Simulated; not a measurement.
# Ag3BO3, PBE: a self-consistent calculation at fixed positions

Program: an electronic-structure code (development build), plane waves with its own PAW datasets. The cell is a known structure type with other elements put in, at an estimated volume, with no exact symmetry. It was generated, and needn't be a real material.

## Input

Lengths are in Å, energies in eV and positions fractional. Keys for the starting density, mixing and convergence are left out.

```yaml
crystal:
  lattice:
    - [4.92767475, 2.82166904, 1.13078681]
    - [-4.93817413, 2.84176426, 1.12595619]
    - [0.01215352, -5.66014011, 1.12004293]
  atoms:
    - { symbol: Ag, position: [0.491864, 0.504159, 0.993484] }
    - { symbol: Ag, position: [9.4e-05, 0.500992, 0.499994] }
    - { symbol: Ag, position: [0.517142, 0.010796, 0.5171] }
    - { symbol: B, position: [0.007005, 0.009077, 0.006961] }
    - { symbol: O, position: [0.863931, 0.13274, 4.2e-05] }
    - { symbol: O, position: [0.00239, 0.855788, 0.134027] }
    - { symbol: O, position: [0.128966, 0.995494, 0.858078] }
kpoints:
  mp_grid: { grid: [6, 6, 6], shift: [0.0, 0.0, 0.0] }
magnetization:
  spin_polarized: true
scf:
  occupations: { method: fermi_dirac, width: 0.0101 }
hamiltonian:
  pseudopotentials: { kind: paw }
  xc: pbe
basis:
  ecutwfc: 420
```

## Result

- Free energy: -24628.0933 eV per cell, -3518.2990 eV per atom (its zero depends on the PAW datasets)
- Energy extrapolated to zero smearing: -24628.0931 eV per cell
- Valence electrons: 78
- k-points at the start of the run: 112
- Spin: collinear, with every site's spin moment under 0.01 μB

Electrons near each atom are the smooth valence density's integral over a sphere (radii in Å: Ag 1.40, B 1.15, O 0.95). The spheres may overlap, only waves up to 11 Å⁻¹ are summed, and the values aren't ionic charges.

| Atom | Electrons |
|---|---|
| Ag 1 | 18.00 |
| Ag 2 | 18.02 |
| Ag 3 | 18.04 |
| B 4 | 5.81 |
| O 5 | 5.90 |
| O 6 | 5.82 |
| O 7 | 5.88 |

Long-wave Fourier components of the smooth valence density, as its integral over the cell times exp(-iG·r), in electrons:

| h k l | d, Å | Re | Im |
|---|---|---|---|
| 1 -1 0 | 4.933 | -7.77 | -1.13 |
| 0 1 -1 | 4.919 | -7.76 | -2.45 |
| 1 0 -1 | 4.902 | -7.49 | 2.51 |
| 1 0 0 | 3.141 | -0.83 | 0.74 |
| 0 1 0 | 3.141 | -1.21 | -0.18 |
| 0 0 1 | 3.136 | -1.10 | 2.03 |
| 1 -2 1 | 2.849 | -14.0 | -2.18 |
| 2 -1 -1 | 2.839 | -13.8 | -0.93 |
| 1 1 -2 | 2.831 | -14.0 | -1.05 |
| 1 -1 1 | 2.649 | 38.0 | -0.03 |
| 1 1 -1 | 2.645 | 38.3 | -1.04 |
| 1 -1 -1 | 2.643 | 38.2 | 1.00 |
| 2 -2 0 | 2.466 | 27.7 | -7.53 |
| 0 2 -2 | 2.459 | 28.2 | -9.73 |

This state isn't known to be the ground state.
